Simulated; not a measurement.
# Ag2O4Fe2, PBE +U: a self-consistent calculation at fixed positions

Program: an electronic-structure code (development build), plane waves with its own PAW datasets. The cell matches entry 4331398 of the Crystallography Open Database, at 0.983 times its volume per atom.

## Input

Lengths are in Å, energies in eV and positions fractional. Keys for the starting density, mixing and convergence are left out.

```yaml
crystal:
  lattice:
    - [1.51081398, 0.87226627, 6.16104482]
    - [-3.02162796, 1.74453254, 12.32208964]
    - [0.0, -1.74454248, 6.16104482]
  atoms:
    - { symbol: Ag, position: [0.0, 0.0, 0.0], spin: 0.0 }
    - { symbol: Ag, position: [0.0, 0.5, 0.0], spin: 0.0 }
    - { symbol: O, position: [0.1112, 0.0556, 0.1112], spin: 0.0 }
    - { symbol: O, position: [0.1112, 0.5556, 0.1112], spin: 0.0 }
    - { symbol: O, position: [0.8888, 0.4444, 0.8888], spin: 0.0 }
    - { symbol: O, position: [0.8888, 0.9444, 0.8888], spin: 0.0 }
    - { symbol: Fe, position: [0.5, 0.25, 0.5], spin: 4.0 }
    - { symbol: Fe, position: [0.5, 0.75, 0.5], spin: -4.0 }
kpoints:
  mp_grid: { grid: [7, 4, 7], shift: [0.0, 0.0, 0.0] }
magnetization:
  spin_polarized: true
scf:
  occupations: { method: fermi_dirac }
hamiltonian:
  pseudopotentials: { kind: paw }
  xc: pbe
  hubbard:
    projectors: all-electron-ortho-atomic
    sites: [{ species: Fe, l: d, u_eff: 5.1 }]
total_charge: 1
basis:
  ecutwfc: 420
```

## Result

- Free energy: -26416.1693 eV per cell, -3302.0212 eV per atom (its zero depends on the PAW datasets)
- Energy extrapolated to zero smearing: -26416.1103 eV per cell
- Valence electrons: 93
- k-points at the start of the run: 60
- Spin: collinear
- Total spin moment of the cell: about 0.0 μB

Electrons near each atom are the smooth valence density's integral over a sphere (radii in Å: Ag 1.40, O 0.95, Fe 1.40). The spheres may overlap, only waves up to 11 Å⁻¹ are summed, and the values aren't ionic charges. The spin moments are the program's own, from other spheres that don't overlap.

| Atom | Electrons | Spin moment, μB |
|---|---|---|
| Ag 1 | 18.01 | 0.00 |
| Ag 2 | 18.01 | 0.00 |
| O 3 | 5.68 | 0.06 |
| O 4 | 5.68 | -0.06 |
| O 5 | 5.68 | 0.06 |
| O 6 | 5.68 | -0.06 |
| Fe 7 | 15.67 | 3.93 |
| Fe 8 | 15.67 | -3.93 |

Long-wave Fourier components of the smooth valence density, as its integral over the cell times exp(-iG·r), in electrons:

| h k l | d, Å | Re | Im |
|---|---|---|---|
| 1 2 1 | 6.161 | -5.99 | 0.00 |
| 2 4 2 | 3.080 | 39.2 | 0.00 |
| 1 0 0 | 2.591 | 14.2 | 0.00 |
| 0 0 1 | 2.591 | 14.2 | 0.00 |
| 0 2 0 | 2.591 | 14.2 | 0.00 |
| 0 2 1 | 2.518 | 44.3 | 0.00 |
| 1 2 0 | 2.518 | 44.3 | 0.00 |
| 1 0 1 | 2.518 | 44.3 | 0.00 |
| 2 2 1 | 2.277 | 24.9 | 0.00 |
| 1 2 2 | 2.277 | 24.9 | 0.00 |
| 1 4 1 | 2.277 | 25.0 | 0.00 |
| 1 4 2 | 2.136 | -11.7 | 0.00 |
| 2 4 1 | 2.136 | -11.7 | 0.00 |
| 2 2 2 | 2.136 | -11.7 | 0.00 |

This state isn't known to be the ground state.
